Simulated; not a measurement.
# O6H6Dy2, PBE: a self-consistent calculation at fixed positions

Program: an electronic-structure code (development build), plane waves with its own PAW datasets. The cell is a known structure type with other elements put in, then strained and with its atoms displaced. It was generated, and needn't be a real material.

## Input

Lengths are in Å, energies in eV and positions fractional. Keys for the starting density, mixing and convergence are left out.

```yaml
crystal:
  lattice:
    - [6.143049, 0.006104, 0.019763]
    - [-3.066238, 5.34952, -0.024073]
    - [0.011187, -0.009276, 3.491115]
  atoms:
    - { symbol: O, position: [0.401496, 0.303422, 0.271614] }
    - { symbol: O, position: [0.097471, 0.397899, 0.773955] }
    - { symbol: O, position: [0.675385, 0.075562, 0.247752] }
    - { symbol: O, position: [0.600248, 0.694329, 0.756467] }
    - { symbol: O, position: [0.911297, 0.610661, 0.255512] }
    - { symbol: O, position: [0.302049, 0.909503, 0.73761] }
    - { symbol: H, position: [0.262752, 0.141207, 0.271175] }
    - { symbol: H, position: [0.113581, 0.254573, 0.758113] }
    - { symbol: H, position: [0.860738, 0.109075, 0.232848] }
    - { symbol: H, position: [0.735583, 0.851272, 0.743157] }
    - { symbol: H, position: [0.881042, 0.72708, 0.265203] }
    - { symbol: H, position: [0.134052, 0.891406, 0.761037] }
    - { symbol: Dy, position: [0.341055, 0.674952, 0.267224] }
    - { symbol: Dy, position: [0.679347, 0.340617, 0.751785] }
kpoints:
  mp_grid: { grid: [4, 4, 5], shift: [0.0, 0.5, 0.5] }
magnetization:
  spin_polarized: false
scf:
  occupations: { method: fermi_dirac }
  lower_state_search: "off"
hamiltonian:
  pseudopotentials: { kind: paw }
  xc: pbe
basis:
  ecutwfc: 420
```

## Result

- Free energy: -24711.4178 eV per cell, -1765.1013 eV per atom (its zero depends on the PAW datasets)
- Energy extrapolated to zero smearing: -24710.6482 eV per cell
- Valence electrons: 82
- k-points at the start of the run: 40
- Spin: not polarised

Electrons near each atom are the smooth valence density's integral over a sphere (radii in Å: O 0.95, H 0.66, Dy 1.40). The spheres may overlap, only waves up to 11 Å⁻¹ are summed, and the values aren't ionic charges.

| Atom | Electrons |
|---|---|
| O 1 | 5.89 |
| O 2 | 5.90 |
| O 3 | 5.80 |
| O 4 | 5.94 |
| O 5 | 6.03 |
| O 6 | 5.85 |
| H 7 | 1.15 |
| H 8 | 1.15 |
| H 9 | 0.88 |
| H 10 | 1.23 |
| H 11 | 1.53 |
| H 12 | 1.03 |
| Dy 13 | 17.94 |
| Dy 14 | 17.90 |

Long-wave Fourier components of the smooth valence density, as its integral over the cell times exp(-iG·r), in electrons:

| h k l | d, Å | Re | Im |
|---|---|---|---|
| 0 1 0 | 5.353 | -17.6 | 1.49 |
| 1 0 0 | 5.333 | -18.4 | 0.54 |
| 1 -1 0 | 5.323 | -18.4 | -0.15 |
| 0 0 1 | 3.491 | -1.58 | 0.05 |
| 1 1 0 | 3.088 | 14.1 | -2.35 |
| 1 -2 0 | 3.083 | 15.1 | 0.99 |
| 2 -1 0 | 3.071 | 15.8 | -2.22 |
| 0 1 -1 | 2.931 | -13.7 | 0.07 |
| 1 -1 1 | 2.930 | 12.8 | 0.29 |
| 1 0 1 | 2.925 | -11.7 | 3.39 |
| 0 1 1 | 2.917 | 13.7 | -2.73 |
| 1 0 -1 | 2.917 | 14.7 | -0.09 |
| 1 -1 -1 | 2.908 | -12.2 | 0.38 |
| 0 2 0 | 2.676 | -13.2 | 1.22 |

This state isn't known to be the ground state.
